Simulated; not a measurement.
# UO6B2, PBE: a self-consistent calculation at fixed positions

Program: an electronic-structure code (development build), plane waves with its own PAW datasets. The cell matches entry 4315184 of the Crystallography Open Database, at 1.000 times its volume per atom.

## Input

Lengths are in Å, energies in eV and positions fractional. Keys for the starting density, mixing and convergence are left out.

```yaml
crystal:
  lattice:
    - [5.23035, 2.09315, 0.0]
    - [5.23035, -2.09315, 0.0]
    - [1.90257, 0.0, -5.29358]
  atoms:
    - { symbol: U, position: [0.0373, 0.9627, 0.0] }
    - { symbol: O, position: [0.1498, 0.0698, 0.1784] }
    - { symbol: O, position: [0.9302, 0.8502, 0.8216] }
    - { symbol: B, position: [0.4435, 0.1575, 0.397] }
    - { symbol: B, position: [0.8425, 0.5565, 0.603] }
    - { symbol: O, position: [0.4329, 0.3729, 0.2053] }
    - { symbol: O, position: [0.6271, 0.5671, 0.7947] }
    - { symbol: O, position: [0.7553, 0.8177, 0.4039] }
    - { symbol: O, position: [0.1823, 0.2447, 0.5961] }
kpoints:
  mp_grid: { grid: [5, 5, 4], shift: [0.0, 0.0, 0.5] }
magnetization:
  spin_polarized: false
scf:
  occupations: { method: gaussian, width: 0.1522 }
  lower_state_search: "off"
hamiltonian:
  pseudopotentials: { kind: paw }
  xc: pbe
basis:
  ecutwfc: 420
```

## Result

- Free energy: -17816.2374 eV per cell, -1979.5819 eV per atom (its zero depends on the PAW datasets)
- Energy extrapolated to zero smearing: -17816.2374 eV per cell
- Valence electrons: 56
- k-points at the start of the run: 30
- Spin: not polarised

Electrons near each atom are the smooth valence density's integral over a sphere (radii in Å: U 1.40, O 0.95, B 1.15). The spheres may overlap, only waves up to 11 Å⁻¹ are summed, and the values aren't ionic charges.

| Atom | Electrons |
|---|---|
| U 1 | 12.12 |
| O 2 | 5.86 |
| O 3 | 5.86 |
| B 4 | 5.52 |
| B 5 | 5.52 |
| O 6 | 5.91 |
| O 7 | 5.91 |
| O 8 | 6.06 |
| O 9 | 6.06 |

Long-wave Fourier components of the smooth valence density, as the integral over the cell of the density times exp(-iG·r), in electrons:

| h k l | d, Å | Re | Im |
|---|---|---|---|
| 0 0 1 | 5.294 | 5.36 | 0.00 |
| 1 1 0 | 4.922 | 2.27 | 0.00 |
| 1 1 1 | 4.428 | 24.8 | 0.00 |
| 0 1 0 | 3.852 | 8.29 | 0.90 |
| 1 0 0 | 3.852 | 8.29 | -0.90 |
| 0 1 1 | 3.332 | -0.45 | -1.87 |
| 1 0 1 | 3.332 | -0.45 | 1.87 |
| 1 1 -1 | 3.117 | 12.2 | 0.00 |
| 0 1 -1 | 2.936 | 10.4 | 6.40 |
| 1 0 -1 | 2.936 | 10.4 | -6.40 |
| 1 1 2 | 2.751 | -9.04 | 0.00 |
| 0 0 2 | 2.647 | -4.33 | 0.00 |
| 1 2 1 | 2.611 | -10.3 | -2.95 |
| 2 1 1 | 2.611 | -10.3 | 2.95 |

This state isn't known to be the ground state.
